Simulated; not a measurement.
# S4Sb2Tl2, r2SCAN: a self-consistent calculation at fixed positions

Program: an electronic-structure code (development build), plane waves with its own PAW datasets. The cell is a known structure type with other elements put in, at an estimated volume. It was generated, and needn't be a real material.

## Input

Lengths are in Å, energies in eV and positions fractional. Keys for the starting density, mixing and convergence are left out.

```yaml
crystal:
  lattice:
    - [4.10072, 0.0, 0.0]
    - [0.0, 4.414651, 0.0]
    - [0.0, 0.0, 11.772403]
  atoms:
    - { symbol: S, position: [0.0, 0.5, 0.272] }
    - { symbol: S, position: [0.5, 0.5, 0.772] }
    - { symbol: S, position: [0.0, 0.5, 0.728] }
    - { symbol: S, position: [0.5, 0.5, 0.228] }
    - { symbol: Sb, position: [0.0, 0.0, 0.0] }
    - { symbol: Sb, position: [0.5, 0.0, 0.5] }
    - { symbol: Tl, position: [0.5, 0.5, 0.0] }
    - { symbol: Tl, position: [0.0, 0.5, 0.5] }
kpoints:
  mp_grid: { grid: [5, 4, 2], shift: [0.0, 0.0, 0.5] }
magnetization:
  spin_polarized: false
scf:
  occupations: { method: gaussian, width: 0.2144 }
  lower_state_search: "off"
hamiltonian:
  pseudopotentials: { kind: paw }
  xc: r2scan
basis:
  ecutwfc: 500
```

## Result

- Free energy: -39533.7853 eV per cell, -4941.7232 eV per atom (its zero depends on the PAW datasets)
- Energy extrapolated to zero smearing: -39533.6627 eV per cell
- Valence electrons: 80
- k-points at the start of the run: 9
- Spin: not polarised

Electrons near each atom are the smooth valence density's integral over a sphere (radii in Å: S 1.32, Sb 1.40, Tl 1.40). The spheres may overlap, only waves up to 11 Å⁻¹ are summed, and the values aren't ionic charges.

| Atom | Electrons |
|---|---|
| S 1 | 5.48 |
| S 2 | 5.48 |
| S 3 | 5.48 |
| S 4 | 5.48 |
| Sb 5 | 12.98 |
| Sb 6 | 12.98 |
| Tl 7 | 11.32 |
| Tl 8 | 11.32 |

Long-wave Fourier components of the smooth valence density, as its integral over the cell times exp(-iG·r), in electrons:

| h k l | d, Å | Re | Im |
|---|---|---|---|
| 0 0 2 | 5.886 | 28.3 | 0.00 |
| 0 1 0 | 4.415 | -12.0 | 0.00 |
| 1 0 1 | 3.873 | 1.82 | 0.00 |
| 1 0 -1 | 3.873 | 1.82 | 0.00 |
| 0 1 2 | 3.532 | 16.2 | 0.00 |
| 0 1 -2 | 3.532 | 16.2 | 0.00 |
| 0 0 4 | 2.943 | 39.3 | 0.00 |
| 1 1 1 | 2.911 | 31.9 | 0.00 |
| 1 1 -1 | 2.911 | 31.9 | 0.00 |
| 1 -1 1 | 2.911 | 31.9 | 0.00 |
| 1 -1 -1 | 2.911 | 31.9 | 0.00 |
| 1 0 3 | 2.835 | 7.73 | 0.00 |
| 1 0 -3 | 2.835 | 7.73 | 0.00 |
| 0 1 4 | 2.449 | -1.41 | 0.00 |

This state isn't known to be the ground state.
